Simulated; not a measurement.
# Ba2Ti2O6, PBE +U: a self-consistent calculation at fixed positions

Program: an electronic-structure code (development build), plane waves with its own PAW datasets. The cell matches entry 2100862 of the Crystallography Open Database, at 0.987 times its volume per atom.

## Input

Lengths are in Å, energies in eV and positions fractional. Keys for the starting density, mixing and convergence are left out.

```yaml
crystal:
  lattice:
    - [3.98822152, 3.98822152, 0.0]
    - [0.0, 3.98822152, 3.98822152]
    - [3.98822152, 0.0, 3.98822152]
  atoms:
    - { symbol: Ba, position: [0.25, 0.25, 0.25] }
    - { symbol: Ba, position: [0.75, 0.75, 0.75] }
    - { symbol: Ti, position: [0.0, 0.0, 0.0] }
    - { symbol: Ti, position: [0.5, 0.5, 0.5] }
    - { symbol: O, position: [0.25, 0.75, 0.25] }
    - { symbol: O, position: [0.75, 0.25, 0.75] }
    - { symbol: O, position: [0.25, 0.25, 0.75] }
    - { symbol: O, position: [0.75, 0.75, 0.25] }
    - { symbol: O, position: [0.25, 0.75, 0.75] }
    - { symbol: O, position: [0.75, 0.25, 0.25] }
kpoints:
  mp_grid: { grid: [4, 4, 4], shift: [0.0, 0.0, 0.0] }
magnetization:
  spin_polarized: true
scf:
  occupations: { method: fermi_dirac }
hamiltonian:
  pseudopotentials: { kind: paw }
  xc: pbe
  hubbard:
    projectors: all-electron-ortho-atomic
    sites: [{ species: Ti, l: d, u: 5.38, j: 0.93 }]
total_charge: 1
basis:
  ecutwfc: 420
```

## Result

- Free energy: -20321.8749 eV per cell, -2032.1875 eV per atom (its zero depends on the PAW datasets)
- Energy extrapolated to zero smearing: -20321.7855 eV per cell
- Valence electrons: 79
- k-points at the start of the run: 8
- Spin: collinear, with every site's spin moment under 0.01 μB

Electrons near each atom are the smooth valence density's integral over a sphere (radii in Å: Ba 1.40, Ti 1.40, O 0.95). The spheres may overlap, only waves up to 11 Å⁻¹ are summed, and the values aren't ionic charges.

| Atom | Electrons |
|---|---|
| Ba 1 | 7.41 |
| Ba 2 | 7.41 |
| Ti 3 | 11.55 |
| Ti 4 | 11.55 |
| O 5 | 5.67 |
| O 6 | 5.67 |
| O 7 | 5.67 |
| O 8 | 5.67 |
| O 9 | 5.67 |
| O 10 | 5.67 |

Long-wave Fourier components of the smooth valence density, as its integral over the cell times exp(-iG·r), in electrons:

| h k l | d, Å | Re | Im |
|---|---|---|---|
| 1 0 1 | 3.988 | 16.8 | 0.00 |
| 1 1 0 | 3.988 | 16.8 | 0.00 |
| 0 1 1 | 3.988 | 16.8 | 0.00 |
| 1 2 1 | 2.820 | 10.9 | 0.00 |
| 0 1 -1 | 2.820 | 10.9 | 0.00 |
| 1 -1 0 | 2.820 | 10.9 | 0.00 |
| 2 1 1 | 2.820 | 10.9 | 0.00 |
| 1 0 -1 | 2.820 | 10.9 | 0.00 |
| 1 1 2 | 2.820 | 10.9 | 0.00 |
| 0 2 0 | 2.303 | -14.0 | 0.00 |
| 2 0 0 | 2.303 | -14.0 | 0.00 |
| 2 2 2 | 2.303 | -14.0 | 0.00 |
| 0 0 2 | 2.303 | -14.0 | 0.00 |
| 2 0 2 | 1.994 | 29.4 | 0.00 |

This state isn't known to be the ground state.
